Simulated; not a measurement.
# CsO4Cl, a composed functional: a self-consistent calculation at fixed positions

Program: an electronic-structure code (development build), plane waves with its own PAW datasets. The cell is a crystal's, with a point defect. It was generated, and needn't be a real material.

## Input

Lengths are in Å, energies in eV and positions fractional. Keys for the starting density, mixing and convergence are left out.

```yaml
crystal:
  lattice:
    - [0.268743, 3.944846, 3.874424]
    - [4.248814, 0.119012, 4.024155]
    - [4.214528, 4.060291, 0.153298]
  atoms:
    - { symbol: Cs, position: [0.508569, 0.472461, 0.551389] }
    - { symbol: O, position: [0.027578, 0.009903, 0.984737] }
    - { symbol: O, position: [0.153129, 0.106516, 0.117377] }
    - { symbol: O, position: [0.603201, 0.123303, 0.130571] }
    - { symbol: Cl, position: [0.128135, 0.138399, 0.607277] }
    - { symbol: O, position: [0.111075, 0.62435, 0.14494] }
kpoints:
  mp_grid: { grid: [4, 4, 4], shift: [0.5, 0.0, 0.5] }
magnetization:
  spin_polarized: false
scf:
  occupations: { method: fermi_dirac }
  lower_state_search: "off"
hamiltonian:
  pseudopotentials: { kind: paw }
  xc: { exchange: r2scan, correlation: pbe }
basis:
  ecutwfc: 500
```

## Result

- Free energy: -9027.6154 eV per cell, -1504.6026 eV per atom (its zero depends on the PAW datasets)
- Energy extrapolated to zero smearing: -9027.5338 eV per cell
- Valence electrons: 40
- k-points at the start of the run: 32
- Spin: not polarised

Electrons near each atom are the smooth valence density's integral over a sphere (radii in Å: Cs 1.40, O 0.95, Cl 1.28). The spheres may overlap, only waves up to 11 Å⁻¹ are summed, and the values aren't ionic charges.

| Atom | Electrons |
|---|---|
| Cs 1 | 6.73 |
| O 2 | 5.40 |
| O 3 | 5.30 |
| O 4 | 5.25 |
| Cl 5 | 6.31 |
| O 6 | 5.26 |

Long-wave Fourier components of the smooth valence density, as its integral over the cell times exp(-iG·r), in electrons:

| h k l | d, Å | Re | Im |
|---|---|---|---|
| 1 1 1 | 4.783 | 6.52 | 8.16 |
| 0 1 0 | 4.604 | 7.01 | -8.30 |
| 0 0 1 | 4.547 | 6.64 | -6.23 |
| 1 0 0 | 4.379 | 5.81 | -8.52 |
| 0 1 1 | 4.083 | 10.8 | -0.96 |
| 1 0 1 | 3.938 | 7.30 | -2.54 |
| 1 1 0 | 3.864 | 7.14 | -0.02 |
| 1 1 2 | 2.921 | 7.04 | -2.48 |
| 1 2 1 | 2.920 | 5.45 | -0.95 |
| 0 1 -1 | 2.761 | 6.77 | 1.05 |
| 1 -1 0 | 2.755 | 4.70 | -2.80 |
| 2 1 1 | 2.755 | 4.78 | -1.89 |
| 1 0 -1 | 2.706 | 6.63 | -0.77 |
| 1 2 2 | 2.538 | -2.59 | 5.05 |

This state isn't known to be the ground state.
